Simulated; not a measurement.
# I6N6Ca12, r2SCAN: a self-consistent calculation at fixed positions

Program: an electronic-structure code (development build), plane waves with its own PAW datasets. The cell is a slab in vacuum. It was generated, and needn't be a real material.

## Input

Lengths are in Å, energies in eV and positions fractional. Keys for the starting density, mixing and convergence are left out.

```yaml
crystal:
  lattice:
    - [3.736885, 0.0, 0.0]
    - [-0.551593, -21.120285, 0.0]
    - [0.0, 0.0, 21.572486]
  atoms:
    - { symbol: I, position: [0.55271, 0.753538, 0.09234] }
    - { symbol: I, position: [0.098139, 0.737113, 0.235259] }
    - { symbol: I, position: [0.627738, 0.765168, 0.391809] }
    - { symbol: I, position: [0.975013, 0.244181, 0.136747] }
    - { symbol: I, position: [0.493403, 0.248368, 0.287984] }
    - { symbol: I, position: [0.099461, 0.257427, 0.439758] }
    - { symbol: "N", position: [0.092983, 0.984007, 0.036444] }
    - { symbol: "N", position: [0.613278, 0.006218, 0.176925] }
    - { symbol: "N", position: [0.064167, 0.970964, 0.316804] }
    - { symbol: "N", position: [0.13393, 0.500826, 0.026664] }
    - { symbol: "N", position: [0.671117, 0.494126, 0.19684] }
    - { symbol: "N", position: [0.066453, 0.501998, 0.322214] }
    - { symbol: Ca, position: [0.621504, 0.105187, 0.091276] }
    - { symbol: Ca, position: [0.128792, 0.085767, 0.22472] }
    - { symbol: Ca, position: [0.540815, 0.10133, 0.368968] }
    - { symbol: Ca, position: [0.153136, 0.584126, 0.115944] }
    - { symbol: Ca, position: [0.514479, 0.597398, 0.282104] }
    - { symbol: Ca, position: [0.083406, 0.577243, 0.440309] }
    - { symbol: Ca, position: [0.581474, 0.412372, 0.081277] }
    - { symbol: Ca, position: [0.094135, 0.433734, 0.229227] }
    - { symbol: Ca, position: [0.647941, 0.443338, 0.406761] }
    - { symbol: Ca, position: [0.139228, 0.934052, 0.136961] }
    - { symbol: Ca, position: [0.553414, 0.925549, 0.286913] }
    - { symbol: Ca, position: [0.056696, 0.909998, 0.447644] }
kpoints:
  mp_grid: { grid: [5, 1, 1], shift: [0.0, 0.0, 0.0] }
magnetization:
  spin_polarized: false
scf:
  occupations: { method: fermi_dirac, width: 0.0259 }
  lower_state_search: "off"
hamiltonian:
  pseudopotentials: { kind: paw }
  xc: r2scan
basis:
  ecutwfc: 500
```

## Result

- Free energy: -69333.7121 eV per cell, -2888.9047 eV per atom (its zero depends on the PAW datasets)
- Energy extrapolated to zero smearing: -69333.6822 eV per cell
- Valence electrons: 252
- k-points at the start of the run: 3
- Spin: not polarised

Electrons near each atom are the smooth valence density's integral over a sphere (radii in Å: I 1.40, N 1.02, Ca 1.40). The spheres may overlap, only waves up to 11 Å⁻¹ are summed, and the values aren't ionic charges.

| Atom | Electrons |
|---|---|
| I 1 | 15.02 |
| I 2 | 15.06 |
| I 3 | 15.06 |
| I 4 | 15.08 |
| I 5 | 15.06 |
| I 6 | 15.02 |
| N 7 | 4.25 |
| N 8 | 4.53 |
| N 9 | 4.57 |
| N 10 | 4.30 |
| N 11 | 4.53 |
| N 12 | 4.45 |
| Ca 13 | 8.27 |
| Ca 14 | 8.34 |
| Ca 15 | 8.23 |
| Ca 16 | 8.24 |
| Ca 17 | 8.25 |
| Ca 18 | 8.30 |
| Ca 19 | 8.26 |
| Ca 20 | 8.57 |
| Ca 21 | 8.30 |
| Ca 22 | 8.41 |
| Ca 23 | 8.65 |
| Ca 24 | 8.23 |

Long-wave Fourier components of the smooth valence density, as the integral over the cell of the density times exp(-iG·r), in electrons:

| h k l | d, Å | Re | Im |
|---|---|---|---|
| 0 0 1 | 21.573 | -0.63 | -174 |
| 0 1 0 | 21.120 | -1.10 | 0.47 |
| 0 1 1 | 15.092 | 2.22 | 0.54 |
| 0 1 -1 | 15.092 | 1.25 | 4.14 |
| 0 0 2 | 10.786 | -24.8 | -4.77 |
| 0 2 0 | 10.560 | -11.7 | -2.74 |
| 0 1 2 | 9.606 | -6.69 | -2.57 |
| 0 1 -2 | 9.606 | -4.08 | 2.68 |
| 0 2 1 | 9.485 | 5.87 | 3.88 |
| 0 2 -1 | 9.485 | 17.6 | -15.8 |
| 0 2 2 | 7.546 | -4.62 | 5.47 |
| 0 2 -2 | 7.546 | 6.26 | 13.6 |
| 0 0 3 | 7.191 | -10.6 | -51.7 |
| 0 3 0 | 7.040 | -11.1 | 5.80 |

This state isn't known to be the ground state.
